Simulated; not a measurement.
# Ge2Ir3Gd, PBE +U: a self-consistent calculation at fixed positions

Program: an electronic-structure code (development build), plane waves with its own PAW datasets. The cell is a known structure type with other elements put in, at an estimated volume. It was generated, and needn't be a real material.

## Input

Lengths are in Å, energies in eV and positions fractional. Keys for the starting density, mixing and convergence are left out.

```yaml
crystal:
  lattice:
    - [5.89100983, 0.0, 0.0]
    - [2.94550491, -5.1073939, 0.0]
    - [0.07072664, 0.0, -3.37659758]
  atoms:
    - { symbol: Ge, position: [0.333, 0.334, 0.0] }
    - { symbol: Ge, position: [0.667, 0.666, 0.0] }
    - { symbol: Ir, position: [0.5, 0.5, 0.5] }
    - { symbol: Ir, position: [0.0, 0.5, 0.5] }
    - { symbol: Ir, position: [0.5, 0.0, 0.5] }
    - { symbol: Gd, position: [0.0, 0.0, 0.0] }
kpoints:
  mp_grid: { grid: [4, 4, 5], shift: [0.0, 0.0, 0.5] }
magnetization:
  spin_polarized: true
scf:
  occupations: { method: gaussian, width: 0.0767 }
hamiltonian:
  pseudopotentials: { kind: paw }
  xc: pbe
  hubbard:
    projectors: all-electron-ortho-atomic
    sites:
      - { species: Gd, l: f, u_eff: 2.14 }
      - { species: Ir, l: d, u_eff: 3.11 }
basis:
  ecutwfc: 420
```

## Result

- Free energy: -53723.4065 eV per cell, -8953.9011 eV per atom (its zero depends on the PAW datasets)
- Energy extrapolated to zero smearing: -53723.4012 eV per cell
- Valence electrons: 97
- k-points at the start of the run: 27
- Spin: collinear
- Total spin moment of the cell: about 7.5 μB

Electrons near each atom are the smooth valence density's integral over a sphere (radii in Å: Ge 1.40, Ir 1.40, Gd 1.40). The spheres may overlap, only waves up to 11 Å⁻¹ are summed, and the values aren't ionic charges. The spin moments are the program's own, from other spheres that don't overlap.

| Atom | Electrons | Spin moment, μB |
|---|---|---|
| Ge 1 | 13.92 | 0.00 |
| Ge 2 | 13.92 | 0.00 |
| Ir 3 | 16.34 | 0.00 |
| Ir 4 | 16.34 | 0.00 |
| Ir 5 | 16.33 | 0.00 |
| Gd 6 | 15.59 | 7.26 |

Long-wave Fourier components of the smooth valence density, as its integral over the cell times exp(-iG·r), in electrons:

| h k l | d, Å | Re | Im |
|---|---|---|---|
| 0 1 0 | 5.107 | -11.8 | 0.00 |
| 1 0 0 | 5.102 | -11.6 | 0.00 |
| 1 1 0 | 5.102 | -11.6 | 0.00 |
| 0 0 1 | 3.377 | -1.53 | 0.00 |
| 1 2 0 | 2.948 | 19.3 | 0.00 |
| 1 -1 0 | 2.948 | 19.3 | 0.00 |
| 2 1 0 | 2.945 | 19.3 | 0.00 |
| 1 0 1 | 2.840 | 9.90 | 0.00 |
| 1 1 1 | 2.840 | 9.90 | 0.00 |
| 0 1 1 | 2.817 | 9.68 | 0.00 |
| 0 1 -1 | 2.817 | 9.68 | 0.00 |
| 1 0 -1 | 2.793 | 9.66 | 0.00 |
| 1 1 -1 | 2.793 | 9.66 | 0.00 |
| 0 2 0 | 2.554 | 25.4 | 0.00 |

This state isn't known to be the ground state.
